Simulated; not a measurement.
# Si2Be2Ca3, r2SCAN: a self-consistent calculation at fixed positions

Program: an electronic-structure code (development build), plane waves with its own PAW datasets. The cell is a known structure type with other elements put in, at an estimated volume. It was generated, and needn't be a real material.

## Input

Lengths are in Å, energies in eV and positions fractional. Keys for the starting density, mixing and convergence are left out.

```yaml
crystal:
  lattice:
    - [0.0, 0.0, 4.503316]
    - [3.798652, 0.0, 0.0]
    - [1.899326, 8.862433, -2.251658]
  atoms:
    - { symbol: Si, position: [0.361, 0.639, 0.722] }
    - { symbol: Si, position: [0.639, 0.361, 0.278] }
    - { symbol: Be, position: [0.434, 0.066, 0.868] }
    - { symbol: Be, position: [0.566, 0.934, 0.132] }
    - { symbol: Ca, position: [0.0, 0.5, 0.0] }
    - { symbol: Ca, position: [0.185, 0.815, 0.37] }
    - { symbol: Ca, position: [0.815, 0.185, 0.63] }
kpoints:
  mp_grid: { grid: [4, 5, 2], shift: [0.5, 0.5, 0.0] }
magnetization:
  spin_polarized: false
scf:
  occupations: { method: fermi_dirac }
  lower_state_search: "off"
hamiltonian:
  pseudopotentials: { kind: paw }
  xc: r2scan
basis:
  ecutwfc: 500
```

## Result

- Free energy: -6931.7752 eV per cell, -990.2536 eV per atom (its zero depends on the PAW datasets)
- Energy extrapolated to zero smearing: -6931.7217 eV per cell
- Valence electrons: 42
- k-points at the start of the run: 20
- Spin: not polarised

Electrons near each atom are the smooth valence density's integral over a sphere (radii in Å: Si 1.40, Be 1.31, Ca 1.40). The spheres may overlap, only waves up to 11 Å⁻¹ are summed, and the values aren't ionic charges.

| Atom | Electrons |
|---|---|
| Si 1 | 3.34 |
| Si 2 | 3.34 |
| Be 3 | 1.82 |
| Be 4 | 1.82 |
| Ca 5 | 8.37 |
| Ca 6 | 8.45 |
| Ca 7 | 8.45 |

Long-wave Fourier components of the smooth valence density, as its integral over the cell times exp(-iG·r), in electrons:

| h k l | d, Å | Re | Im |
|---|---|---|---|
| 0 0 1 | 8.862 | -2.21 | 0.00 |
| 0 0 2 | 4.431 | 1.61 | 0.00 |
| 1 0 0 | 4.365 | 7.75 | 0.00 |
| 1 0 -1 | 4.365 | 7.75 | 0.00 |
| 0 1 0 | 3.714 | -2.07 | 0.00 |
| 0 1 1 | 3.714 | -2.07 | 0.00 |
| 1 0 1 | 3.582 | -3.23 | 0.00 |
| 1 0 -2 | 3.582 | -3.23 | 0.00 |
| 0 1 2 | 3.195 | -14.2 | 0.00 |
| 0 1 -1 | 3.195 | -14.2 | 0.00 |
| 0 0 3 | 2.954 | 14.5 | 0.00 |
| 1 1 0 | 2.904 | 6.41 | 0.00 |
| 1 -1 -1 | 2.904 | 6.41 | 0.00 |
| 1 0 2 | 2.785 | 15.6 | 0.00 |

This state isn't known to be the ground state.
